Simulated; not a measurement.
# Ca3Ga6O18, r2SCAN: a self-consistent calculation at fixed positions

Program: an electronic-structure code (development build), plane waves with its own PAW datasets. The cell is a slab in vacuum. It was generated, and needn't be a real material.

## Input

Lengths are in Å, energies in eV and positions fractional. Keys for the starting density, mixing and convergence are left out.

```yaml
crystal:
  lattice:
    - [4.683883, 0.0, 0.0]
    - [0.044332, 5.007271, 0.0]
    - [0.0, 0.0, 22.145736]
  atoms:
    - { symbol: Ca, position: [0.012534, 0.585053, 0.161959] }
    - { symbol: Ca, position: [0.028676, 0.10503, 0.359389] }
    - { symbol: Ca, position: [0.044967, 0.605069, 0.5484] }
    - { symbol: Ga, position: [0.508116, 0.084095, 0.096521] }
    - { symbol: Ga, position: [0.523463, 0.599393, 0.287323] }
    - { symbol: Ga, position: [0.530472, 0.104495, 0.485504] }
    - { symbol: Ga, position: [0.49709, 0.586188, 0.033734] }
    - { symbol: Ga, position: [0.531296, 0.090831, 0.225029] }
    - { symbol: Ga, position: [0.534971, 0.60549, 0.418358] }
    - { symbol: O, position: [0.302394, 0.958882, 0.160358] }
    - { symbol: O, position: [0.327062, 0.473579, 0.356483] }
    - { symbol: O, position: [0.332785, 0.986187, 0.546609] }
    - { symbol: O, position: [0.271922, 0.906411, 0.038684] }
    - { symbol: O, position: [0.312178, 0.413317, 0.235291] }
    - { symbol: O, position: [0.33537, 0.934023, 0.427272] }
    - { symbol: O, position: [0.299991, 0.398665, 0.088273] }
    - { symbol: O, position: [0.321879, 0.907615, 0.283013] }
    - { symbol: O, position: [0.317242, 0.438423, 0.477688] }
    - { symbol: O, position: [0.729643, 0.755208, 0.088227] }
    - { symbol: O, position: [0.740576, 0.282826, 0.283139] }
    - { symbol: O, position: [0.746547, 0.792774, 0.478306] }
    - { symbol: O, position: [0.725297, 0.228524, 0.162276] }
    - { symbol: O, position: [0.744304, 0.722864, 0.353201] }
    - { symbol: O, position: [0.759408, 0.224072, 0.551709] }
    - { symbol: O, position: [0.726923, 0.281055, 0.040823] }
    - { symbol: O, position: [0.73423, 0.77602, 0.235262] }
    - { symbol: O, position: [0.756795, 0.271642, 0.430822] }
kpoints:
  mp_grid: { grid: [4, 4, 1], shift: [0.5, 0.5, 0.0] }
magnetization:
  spin_polarized: false
scf:
  occupations: { method: fermi_dirac }
  lower_state_search: "off"
hamiltonian:
  pseudopotentials: { kind: paw }
  xc: r2scan
basis:
  ecutwfc: 500
```

## Result

- Free energy: -38421.1976 eV per cell, -1423.0073 eV per atom (its zero depends on the PAW datasets)
- Energy extrapolated to zero smearing: -38420.5002 eV per cell
- Valence electrons: 216
- k-points at the start of the run: 8
- Spin: not polarised

Electrons near each atom are the smooth valence density's integral over a sphere (radii in Å: Ca 1.40, Ga 1.40, O 0.95). The spheres may overlap, only waves up to 11 Å⁻¹ are summed, and the values aren't ionic charges.

| Atom | Electrons |
|---|---|
| Ca 1 | 8.68 |
| Ca 2 | 8.66 |
| Ca 3 | 8.53 |
| Ga 4 | 13.75 |
| Ga 5 | 14.47 |
| Ga 6 | 14.36 |
| Ga 7 | 13.24 |
| Ga 8 | 14.00 |
| Ga 9 | 13.87 |
| O 10 | 5.66 |
| O 11 | 5.66 |
| O 12 | 5.53 |
| O 13 | 5.53 |
| O 14 | 5.67 |
| O 15 | 5.68 |
| O 16 | 5.70 |
| O 17 | 5.66 |
| O 18 | 5.66 |
| O 19 | 5.64 |
| O 20 | 5.62 |
| O 21 | 5.65 |
| O 22 | 5.68 |
| O 23 | 5.64 |
| O 24 | 5.44 |
| O 25 | 5.55 |
| O 26 | 5.72 |
| O 27 | 5.65 |

Long-wave Fourier components of the smooth valence density, as its integral over the cell times exp(-iG·r), in electrons:

| h k l | d, Å | Re | Im |
|---|---|---|---|
| 0 0 1 | 22.146 | -26.9 | -112 |
| 0 0 2 | 11.073 | 26.7 | -13.9 |
| 0 0 3 | 7.382 | -19.5 | -23.4 |
| 0 0 4 | 5.536 | 22.1 | -21.3 |
| 0 1 0 | 5.007 | -0.19 | -0.01 |
| 0 1 1 | 4.884 | 0.19 | 0.92 |
| 0 1 -1 | 4.884 | -2.14 | -1.02 |
| 1 0 0 | 4.684 | -63.1 | 8.29 |
| 1 0 1 | 4.582 | 3.77 | 33.5 |
| 1 0 -1 | 4.582 | -8.16 | -40.1 |
| 0 1 2 | 4.562 | -8.41 | -11.6 |
| 0 1 -2 | 4.562 | 8.52 | 10.0 |
| 0 0 5 | 4.429 | -11.5 | -24.2 |
| 1 0 2 | 4.314 | -12.1 | -1.97 |

This state isn't known to be the ground state.
